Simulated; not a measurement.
# ThAs, PBE: a self-consistent calculation at fixed positions

Program: an electronic-structure code (development build), plane waves with its own PAW datasets. The cell is strained, with displaced atoms. It was generated, and needn't be a real material.

## Input

Lengths are in Å, energies in eV and positions fractional. Keys for the starting density, mixing and convergence are left out.

```yaml
crystal:
  lattice:
    - [0.023314, 3.085836, 3.116282]
    - [3.045141, 0.027215, 3.112381]
    - [2.997059, 3.033854, 0.075297]
  atoms:
    - { symbol: Th, position: [0.00703, 0.986752, 0.006906] }
    - { symbol: As, position: [0.499396, 0.502357, 0.506514] }
kpoints:
  mp_grid: { grid: [5, 5, 5], shift: [0.0, 0.5, 0.0] }
magnetization:
  spin_polarized: false
scf:
  occupations: { method: fermi_dirac }
  lower_state_search: "off"
hamiltonian:
  pseudopotentials: { kind: paw }
  xc: pbe
basis:
  ecutwfc: 420
```

## Result

- Free energy: -18092.5687 eV per cell, -9046.2844 eV per atom (its zero depends on the PAW datasets)
- Energy extrapolated to zero smearing: -18092.5465 eV per cell
- Valence electrons: 27
- k-points at the start of the run: 63
- Spin: not polarised

Electrons near each atom are the smooth valence density's integral over a sphere (radii in Å: Th 1.40, As 1.40). The spheres may overlap, only waves up to 11 Å⁻¹ are summed, and the values aren't ionic charges.

| Atom | Electrons |
|---|---|
| Th 1 | 8.49 |
| As 2 | 14.26 |

Long-wave Fourier components of the smooth valence density, as its integral over the cell times exp(-iG·r), in electrons:

| h k l | d, Å | Re | Im |
|---|---|---|---|
| 1 1 1 | 3.562 | -6.08 | 0.56 |
| 1 0 0 | 3.526 | -6.11 | -0.27 |
| 0 1 0 | 3.521 | -6.12 | 0.59 |
| 0 0 1 | 3.447 | -6.14 | 0.24 |
| 1 1 0 | 3.075 | 14.2 | 0.04 |
| 1 0 1 | 3.045 | 14.1 | -0.72 |
| 0 1 1 | 3.009 | 13.9 | -0.41 |
| 2 1 1 | 2.193 | 9.39 | -0.45 |
| 1 2 1 | 2.176 | 9.28 | -0.40 |
| 1 -1 0 | 2.150 | 9.11 | -0.04 |
| 0 1 -1 | 2.136 | 9.04 | 0.38 |
| 1 1 2 | 2.131 | 8.97 | -0.77 |
| 1 0 -1 | 2.126 | 8.97 | 0.34 |
| 2 2 1 | 1.873 | -5.84 | 0.44 |

This state isn't known to be the ground state.
